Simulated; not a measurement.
# Si2Te4, r2SCAN: a self-consistent calculation at fixed positions

Program: an electronic-structure code (development build), plane waves with its own PAW datasets. The cell is strained, with displaced atoms. It was generated, and needn't be a real material.

## Input

Lengths are in Å, energies in eV and positions fractional. Keys for the starting density, mixing and convergence are left out.

```yaml
crystal:
  lattice:
    - [6.235513, 3.893179, -0.013092]
    - [-2.0341, 3.816268, 0.021035]
    - [4.108055, 0.06109, 6.648909]
  atoms:
    - { symbol: Si, position: [0.942204, 0.00287, 0.033173] }
    - { symbol: Si, position: [0.494812, 0.487965, 0.016893] }
    - { symbol: Te, position: [0.037975, 0.742968, 0.266032] }
    - { symbol: Te, position: [0.518832, 0.131935, 0.31515] }
    - { symbol: Te, position: [0.486932, 0.787849, 0.677692] }
    - { symbol: Te, position: [0.985271, 0.337022, 0.709816] }
kpoints:
  mp_grid: { grid: [3, 5, 3], shift: [0.0, 0.5, 0.5] }
magnetization:
  spin_polarized: false
scf:
  occupations: { method: gaussian, width: 0.0147 }
  lower_state_search: "off"
hamiltonian:
  pseudopotentials: { kind: paw }
  xc: r2scan
basis:
  ecutwfc: 500
```

## Result

- Free energy: -29253.7507 eV per cell, -4875.6251 eV per atom (its zero depends on the PAW datasets)
- Energy extrapolated to zero smearing: -29253.7504 eV per cell
- Valence electrons: 72
- k-points at the start of the run: 23
- Spin: not polarised

Electrons near each atom are the smooth valence density's integral over a sphere (radii in Å: Si 1.40, Te 1.40). The spheres may overlap, only waves up to 11 Å⁻¹ are summed, and the values aren't ionic charges.

| Atom | Electrons |
|---|---|
| Si 1 | 2.75 |
| Si 2 | 2.60 |
| Te 3 | 13.96 |
| Te 4 | 13.90 |
| Te 5 | 13.85 |
| Te 6 | 13.86 |

Long-wave Fourier components of the smooth valence density, as its integral over the cell times exp(-iG·r), in electrons:

| h k l | d, Å | Re | Im |
|---|---|---|---|
| 0 0 1 | 6.666 | -10.8 | -1.51 |
| 1 0 0 | 6.437 | -0.47 | -0.55 |
| 1 0 1 | 6.415 | 4.76 | 0.66 |
| 0 1 0 | 4.117 | 4.05 | 4.31 |
| 0 1 -1 | 4.093 | -5.96 | 9.85 |
| 1 1 0 | 3.835 | -7.78 | -0.30 |
| 1 0 -1 | 3.807 | 6.80 | 0.38 |
| 1 0 2 | 3.794 | -6.54 | -0.90 |
| 2 0 1 | 3.667 | -20.5 | 1.57 |
| 1 -1 1 | 3.612 | -24.8 | -1.58 |
| 1 1 1 | 3.334 | 41.8 | 0.36 |
| 0 0 2 | 3.333 | -29.9 | -4.28 |
| 1 1 -1 | 3.314 | -29.0 | 5.56 |
| 2 0 0 | 3.218 | 39.7 | -2.60 |

This state isn't known to be the ground state.
